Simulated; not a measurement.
# Cl8Os2, a composed functional: a self-consistent calculation at fixed positions

Program: an electronic-structure code (development build), plane waves with its own PAW datasets. The cell is a known structure type with other elements put in, then strained and with its atoms displaced. It was generated, and needn't be a real material.

## Input

Lengths are in Å, energies in eV and positions fractional. Keys for the starting density, mixing and convergence are left out.

```yaml
crystal:
  lattice:
    - [-3.936148, 3.814686, 3.594937]
    - [3.90206, -3.890003, 3.641715]
    - [3.934087, 3.887943, -3.68039]
  atoms:
    - { symbol: Cl, position: [0.189852, 0.905183, 0.270392] }
    - { symbol: Cl, position: [0.670259, 0.90735, 0.246805] }
    - { symbol: Cl, position: [0.642844, 0.926463, 0.725637] }
    - { symbol: Cl, position: [0.660717, 0.429808, 0.745268] }
    - { symbol: Cl, position: [0.532632, 0.297957, 0.197819] }
    - { symbol: Cl, position: [0.06541, 0.793019, 0.730443] }
    - { symbol: Cl, position: [0.159783, 0.352139, 0.779772] }
    - { symbol: Cl, position: [0.052788, 0.337233, 0.254071] }
    - { symbol: Os, position: [0.016271, 0.999998, 0.013676] }
    - { symbol: Os, position: [0.751388, 0.235447, 0.505921] }
kpoints:
  mp_grid: { grid: [4, 4, 4], shift: [0.0, 0.5, 0.5] }
magnetization:
  spin_polarized: false
scf:
  occupations: { method: fermi_dirac, width: 0.0646 }
  lower_state_search: "off"
hamiltonian:
  pseudopotentials: { kind: paw }
  xc: { exchange: { slater: 0.67, rpw86: 0.33 }, correlation: lyp }
basis:
  ecutwfc: 420
```

## Result

- Free energy: -30716.3874 eV per cell, -3071.6387 eV per atom (its zero depends on the PAW datasets)
- Energy extrapolated to zero smearing: -30716.2999 eV per cell
- Valence electrons: 88
- k-points at the start of the run: 32
- Spin: not polarised

Electrons near each atom are the smooth valence density's integral over a sphere (radii in Å: Cl 1.28, Os 1.40). The spheres may overlap, only waves up to 11 Å⁻¹ are summed, and the values aren't ionic charges.

| Atom | Electrons |
|---|---|
| Cl 1 | 6.32 |
| Cl 2 | 6.43 |
| Cl 3 | 6.19 |
| Cl 4 | 6.34 |
| Cl 5 | 6.18 |
| Cl 6 | 6.30 |
| Cl 7 | 6.15 |
| Cl 8 | 6.28 |
| Os 9 | 15.11 |
| Os 10 | 15.14 |

Long-wave Fourier components of the smooth valence density, as its integral over the cell times exp(-iG·r), in electrons:

| h k l | d, Å | Re | Im |
|---|---|---|---|
| 1 -1 0 | 5.495 | -0.71 | -0.36 |
| 0 0 1 | 5.491 | 0.36 | -0.43 |
| 1 0 -1 | 5.341 | 14.9 | -15.6 |
| 0 1 -1 | 5.331 | 13.6 | 16.8 |
| 0 1 0 | 5.290 | 16.9 | -15.8 |
| 1 0 0 | 5.217 | 13.7 | 12.7 |
| 1 -1 -1 | 3.918 | 22.0 | -2.72 |
| 1 -1 1 | 3.851 | 22.8 | -2.02 |
| 1 1 -1 | 3.618 | 2.31 | -0.16 |
| 1 0 -2 | 3.167 | 4.33 | 5.78 |
| 1 -2 0 | 3.147 | 2.77 | -5.48 |
| 0 1 -2 | 3.147 | 8.92 | -5.80 |
| 2 -1 -1 | 3.144 | 3.86 | 1.96 |
| 1 -2 1 | 3.138 | 6.19 | 2.36 |

This state isn't known to be the ground state.
